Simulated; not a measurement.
# CeTe, a composed functional: a self-consistent calculation at fixed positions

Program: an electronic-structure code (development build), plane waves with its own PAW datasets. The cell matches entry 9008617 of the Crystallography Open Database, at 1.040 times its volume per atom.

## Input

Lengths are in Å, energies in eV and positions fractional. Keys for the starting density, mixing and convergence are left out.

```yaml
crystal:
  lattice:
    - [0.0, 3.214815, 3.214815]
    - [3.214815, 0.0, 3.214815]
    - [3.214815, 3.214815, 0.0]
  atoms:
    - { symbol: Ce, position: [0.0, 0.0, 0.0], spin: 1.0 }
    - { symbol: Te, position: [0.5, 0.5, 0.5] }
kpoints:
  mp_grid: { grid: [5, 5, 5], shift: [0, 0, 0] }
magnetization:
  spin_polarized: true
scf:
  occupations: { method: gaussian, width: 0.0178 }
hamiltonian:
  pseudopotentials: { kind: paw }
  xc: { preset: r2scan0, exx: 0.331 }
basis:
  ecutwfc: 500
```

## Result

- Free energy: -13587.2716 eV per cell, -6793.6358 eV per atom (its zero depends on the PAW datasets)
- Energy extrapolated to zero smearing: -13587.2715 eV per cell
- Valence electrons: 28
- k-points at the start of the run: 10
- Spin: collinear
- Total spin moment of the cell: about 1.2 μB

Electrons near each atom are the smooth valence density's integral over a sphere (radii in Å: Ce 1.40, Te 1.40). The spheres may overlap, only waves up to 11 Å⁻¹ are summed, and the values aren't ionic charges. The spin moments are the program's own, from other spheres that don't overlap.

| Atom | Electrons | Spin moment, μB |
|---|---|---|
| Ce 1 | 9.22 | 1.09 |
| Te 2 | 14.29 | 0.01 |

Long-wave Fourier components of the smooth valence density, as its integral over the cell times exp(-iG·r), in electrons:

| h k l | d, Å | Re | Im |
|---|---|---|---|
| 0 0 1 | 3.712 | -5.01 | 0.00 |
| 0 1 0 | 3.712 | -5.01 | 0.00 |
| 1 0 0 | 3.712 | -5.01 | 0.00 |
| 1 1 1 | 3.712 | -5.01 | 0.00 |
| 0 1 1 | 3.215 | 15.0 | 0.00 |
| 1 0 1 | 3.215 | 15.0 | 0.00 |
| 1 1 0 | 3.215 | 15.0 | 0.00 |
| 0 1 -1 | 2.273 | 9.49 | 0.00 |
| 1 0 -1 | 2.273 | 9.49 | 0.00 |
| 1 1 2 | 2.273 | 9.49 | 0.00 |
| 1 2 1 | 2.273 | 9.49 | 0.00 |
| 1 -1 0 | 2.273 | 9.49 | 0.00 |
| 2 1 1 | 2.273 | 9.49 | 0.00 |
| 1 2 2 | 1.939 | -4.31 | 0.00 |

This state isn't known to be the ground state. A hybrid can settle in a wrong state on a partly filled d or f shell, so these values are doubtful.
